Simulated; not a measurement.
# SCu, PBE: a self-consistent calculation at fixed positions

Program: an electronic-structure code (development build), plane waves with its own PAW datasets. The system is an isolated atom, molecule or cluster in a periodic box.

## Input

Lengths are in Å, energies in eV and positions fractional. Keys for the starting density, mixing and convergence are left out.

```yaml
crystal:
  lattice:
    - [8.240883, 0.0, 0.0]
    - [0.0, 10.750418, 0.0]
    - [0.0, 0.0, 8.394826]
  atoms:
    - { symbol: S, position: [0.870725, 0.527423, 0.03321] }
    - { symbol: Cu, position: [0.675273, 0.360741, 0.922115] }
kpoints:
  mp_grid: { grid: [1, 1, 1], shift: [0.0, 0.0, 0.0] }
magnetization:
  spin_polarized: false
scf:
  occupations: { method: fermi_dirac }
  lower_state_search: "off"
hamiltonian:
  pseudopotentials: { kind: paw }
  xc: pbe
basis:
  ecutwfc: 420
```

## Result

- Free energy: -7522.8068 eV per cell, -3761.4034 eV per atom (its zero depends on the PAW datasets)
- Energy extrapolated to zero smearing: -7522.6939 eV per cell
- Valence electrons: 25
- k-points at the start of the run: 1
- Spin: not polarised

Electrons near each atom are the smooth valence density's integral over a sphere (radii in Å: S 1.32, Cu 1.40). The spheres may overlap, only waves up to 11 Å⁻¹ are summed, and the values aren't ionic charges.

| Atom | Electrons |
|---|---|
| S 1 | 4.86 |
| Cu 2 | 17.88 |

Long-wave Fourier components of the smooth valence density, as its integral over the cell times exp(-iG·r), in electrons:

| h k l | d, Å | Re | Im |
|---|---|---|---|
| 0 1 0 | 10.750 | -17.5 | -13.0 |
| 0 0 1 | 8.395 | 21.4 | 7.28 |
| 1 0 0 | 8.241 | -4.26 | 20.1 |
| 0 1 1 | 6.617 | -8.56 | -15.4 |
| 0 1 -1 | 6.617 | -21.5 | -6.81 |
| 1 1 0 | 6.540 | 13.0 | -7.25 |
| 1 -1 0 | 6.540 | -9.79 | -20.4 |
| 1 0 1 | 5.881 | -10.1 | 12.9 |
| 1 0 -1 | 5.881 | 2.93 | 21.5 |
| 0 2 0 | 5.375 | 1.50 | 15.4 |
| 1 1 1 | 5.159 | 12.3 | 2.27 |
| 1 1 -1 | 5.159 | 9.79 | -14.7 |
| 1 -1 1 | 5.159 | -1.87 | -20.1 |
| 1 -1 -1 | 5.159 | -14.9 | -14.9 |

This state isn't known to be the ground state.
